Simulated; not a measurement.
# Rh3B2Ce, PBE: a self-consistent calculation at fixed positions

Program: an electronic-structure code (development build), plane waves with its own PAW datasets. The cell is strained, with displaced atoms. It was generated, and needn't be a real material.

## Input

Lengths are in Å, energies in eV and positions fractional. Keys for the starting density, mixing and convergence are left out.

```yaml
crystal:
  lattice:
    - [5.451259, 0.19694, -0.024414]
    - [-2.555074, 4.710283, 0.041207]
    - [-0.013747, 0.018855, 3.066724]
  atoms:
    - { symbol: Rh, position: [0.987721, 0.48206, 0.521205] }
    - { symbol: Rh, position: [0.504131, 0.00699, 0.50043] }
    - { symbol: Rh, position: [0.500321, 0.508109, 0.503123] }
    - { symbol: B, position: [0.33541, 0.662901, 0.983605] }
    - { symbol: B, position: [0.661447, 0.321427, 0.005262] }
    - { symbol: Ce, position: [0.007921, 0.004267, 0.990948] }
kpoints:
  mp_grid: { grid: [4, 4, 6], shift: [0.5, 0.5, 0.0] }
magnetization:
  spin_polarized: false
scf:
  occupations: { method: fermi_dirac }
  lower_state_search: "off"
hamiltonian:
  pseudopotentials: { kind: paw }
  xc: pbe
basis:
  ecutwfc: 420
```

## Result

- Free energy: -26099.9905 eV per cell, -4349.9984 eV per atom (its zero depends on the PAW datasets)
- Energy extrapolated to zero smearing: -26099.8965 eV per cell
- Valence electrons: 69
- k-points at the start of the run: 48
- Spin: not polarised

Electrons near each atom are the smooth valence density's integral over a sphere (radii in Å: Rh 1.40, B 1.15, Ce 1.40). The spheres may overlap, only waves up to 11 Å⁻¹ are summed, and the values aren't ionic charges.

| Atom | Electrons |
|---|---|
| Rh 1 | 16.57 |
| Rh 2 | 16.65 |
| Rh 3 | 16.71 |
| B 4 | 3.00 |
| B 5 | 3.06 |
| Ce 6 | 9.47 |

Long-wave Fourier components of the smooth valence density, as its integral over the cell times exp(-iG·r), in electrons:

| h k l | d, Å | Re | Im |
|---|---|---|---|
| 1 0 0 | 4.886 | -8.37 | 1.06 |
| 0 1 0 | 4.799 | -8.03 | -1.81 |
| 1 -1 0 | 4.594 | -8.19 | 0.84 |
| 0 0 1 | 3.066 | -25.0 | 2.09 |
| 1 1 0 | 2.849 | -3.57 | -1.93 |
| 2 -1 0 | 2.720 | -3.87 | -1.31 |
| 1 -2 0 | 2.675 | -3.97 | -3.20 |
| 1 0 -1 | 2.600 | 11.7 | -2.34 |
| 0 1 1 | 2.599 | 11.6 | -0.42 |
| 1 0 1 | 2.595 | 11.7 | 0.05 |
| 0 1 -1 | 2.569 | 11.4 | 2.07 |
| 1 -1 -1 | 2.567 | 11.6 | 0.27 |
| 1 -1 1 | 2.534 | 11.0 | -1.56 |
| 2 0 0 | 2.443 | 28.1 | 0.56 |

This state isn't known to be the ground state.
